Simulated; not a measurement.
# Cu2Ce2Sn2, r2SCAN: a self-consistent calculation at fixed positions

Program: an electronic-structure code (development build), plane waves with its own PAW datasets. The cell is strained, with displaced atoms. It was generated, and needn't be a real material.

## Input

Lengths are in Å, energies in eV and positions fractional. Keys for the starting density, mixing and convergence are left out.

```yaml
crystal:
  lattice:
    - [2.313748, 3.97548, -0.005303]
    - [-2.311241, 3.974032, -0.014231]
    - [0.015321, -0.019355, 7.932035]
  atoms:
    - { symbol: Cu, position: [0.33863, 0.350059, 0.249857] }
    - { symbol: Cu, position: [0.699473, 0.623687, 0.753361] }
    - { symbol: Ce, position: [0.022156, 0.986534, 0.976739] }
    - { symbol: Ce, position: [0.986572, 0.013227, 0.495273] }
    - { symbol: Sn, position: [0.324479, 0.356733, 0.751864] }
    - { symbol: Sn, position: [0.696959, 0.693193, 0.228896] }
kpoints:
  mp_grid: { grid: [5, 5, 3], shift: [0.5, 0.5, 0.5] }
magnetization:
  spin_polarized: false
scf:
  occupations: { method: fermi_dirac, width: 0.0741 }
  lower_state_search: standard
hamiltonian:
  pseudopotentials: { kind: paw }
  xc: r2scan
basis:
  ecutwfc: 500
```

## Result

- Free energy: -38521.6442 eV per cell, -6420.2740 eV per atom (its zero depends on the PAW datasets)
- Energy extrapolated to zero smearing: -38521.4970 eV per cell
- Valence electrons: 90
- k-points at the start of the run: 38
- Spin: not polarised

Electrons near each atom are the smooth valence density's integral over a sphere (radii in Å: Cu 1.40, Ce 1.40, Sn 1.40). The spheres may overlap, only waves up to 11 Å⁻¹ are summed, and the values aren't ionic charges.

| Atom | Electrons |
|---|---|
| Cu 1 | 18.45 |
| Cu 2 | 18.53 |
| Ce 3 | 9.26 |
| Ce 4 | 9.22 |
| Sn 5 | 12.52 |
| Sn 6 | 12.44 |

Long-wave Fourier components of the smooth valence density, as its integral over the cell times exp(-iG·r), in electrons:

| h k l | d, Å | Re | Im |
|---|---|---|---|
| 0 0 1 | 7.932 | 2.15 | 1.29 |
| 1 0 0 | 3.999 | -8.30 | 1.80 |
| 0 1 0 | 3.997 | -17.7 | -0.18 |
| 1 1 0 | 3.975 | -12.1 | 2.93 |
| 0 0 2 | 3.966 | -39.2 | 0.60 |
| 0 1 -1 | 3.577 | 6.78 | 6.16 |
| 1 0 1 | 3.572 | -11.4 | 2.98 |
| 1 0 -1 | 3.569 | 10.1 | -2.79 |
| 0 1 1 | 3.561 | -8.40 | -1.56 |
| 1 1 -1 | 3.561 | -15.3 | -4.18 |
| 1 1 1 | 3.547 | 12.9 | 1.57 |
| 0 1 -2 | 2.823 | 32.1 | -0.96 |
| 1 0 2 | 2.817 | 27.2 | 0.04 |
| 1 0 -2 | 2.815 | 23.9 | -3.57 |

This state isn't known to be the ground state.
